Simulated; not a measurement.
# Na2P2F10, PBE: a self-consistent calculation at fixed positions

Program: an electronic-structure code (development build), plane waves with its own PAW datasets. The cell is a known structure type with other elements put in, at an estimated volume, with no exact symmetry. It was generated, and needn't be a real material.

## Input

Lengths are in Å, energies in eV and positions fractional. Keys for the starting density, mixing and convergence are left out.

```yaml
crystal:
  lattice:
    - [3.92037944, 3.83489337, -0.22181144]
    - [3.97118999, -3.8870524, -0.12204448]
    - [3.98560771, 0.06434086, -7.35771605]
  atoms:
    - { symbol: Na, position: [0.760987, 0.260997, 0.489151] }
    - { symbol: Na, position: [0.210096, 0.792188, 0.985377] }
    - { symbol: P, position: [0.856753, 0.626167, 0.76191] }
    - { symbol: P, position: [0.599319, 0.893101, 0.289688] }
    - { symbol: F, position: [0.021821, 0.40098, 0.268837] }
    - { symbol: F, position: [0.446318, 0.108234, 0.744895] }
    - { symbol: F, position: [0.888328, 0.824715, 0.582575] }
    - { symbol: F, position: [0.883996, 0.922404, 0.111344] }
    - { symbol: F, position: [0.085892, 0.551852, 0.848688] }
    - { symbol: F, position: [0.568886, 0.081255, 0.351164] }
    - { symbol: F, position: [0.781809, 0.371664, 0.754128] }
    - { symbol: F, position: [0.349171, 0.822302, 0.215482] }
    - { symbol: F, position: [0.520682, 0.499357, 0.976341] }
    - { symbol: F, position: [0.547058, 0.526759, 0.47228] }
kpoints:
  mp_grid: { grid: [4, 4, 3], shift: [0.0, 0.5, 0.5] }
magnetization:
  spin_polarized: false
scf:
  occupations: { method: fermi_dirac, width: 0.0369 }
hamiltonian:
  pseudopotentials: { kind: paw }
  xc: pbe
basis:
  ecutwfc: 420
```

## Result

- Free energy: -12562.9924 eV per cell, -897.3566 eV per atom (its zero depends on the PAW datasets)
- Energy extrapolated to zero smearing: -12562.9667 eV per cell
- Valence electrons: 98
- k-points at the start of the run: 24
- Spin: not polarised

Electrons near each atom are the smooth valence density's integral over a sphere (radii in Å: Na 1.40, P 1.39, F 0.96). The spheres may overlap, only waves up to 11 Å⁻¹ are summed, and the values aren't ionic charges.

| Atom | Electrons |
|---|---|
| Na 1 | 9.58 |
| Na 2 | 8.62 |
| P 3 | 8.88 |
| P 4 | 8.65 |
| F 5 | 6.72 |
| F 6 | 6.68 |
| F 7 | 6.88 |
| F 8 | 6.76 |
| F 9 | 6.73 |
| F 10 | 7.02 |
| F 11 | 6.85 |
| F 12 | 6.64 |
| F 13 | 6.63 |
| F 14 | 6.64 |

Long-wave Fourier components of the smooth valence density, as its integral over the cell times exp(-iG·r), in electrons:

| h k l | d, Å | Re | Im |
|---|---|---|---|
| 0 0 1 | 7.175 | -0.66 | -0.61 |
| 1 0 1 | 5.212 | 2.78 | -16.2 |
| 0 1 1 | 5.209 | 1.95 | 3.79 |
| 0 1 0 | 5.154 | -5.18 | 5.66 |
| 1 0 0 | 5.031 | -3.59 | 12.7 |
| 1 1 1 | 3.945 | 0.35 | -1.20 |
| 1 -1 0 | 3.860 | -20.9 | -8.44 |
| 1 0 2 | 3.702 | 0.05 | -4.82 |
| 0 1 2 | 3.654 | 4.01 | -5.55 |
| 0 1 -1 | 3.597 | -5.78 | 24.7 |
| 0 0 2 | 3.588 | -1.46 | 6.66 |
| 1 1 2 | 3.531 | 37.0 | 2.09 |
| 1 0 -1 | 3.513 | 9.10 | -22.5 |
| 1 -1 1 | 3.437 | 18.0 | 1.02 |

This state isn't known to be the ground state.
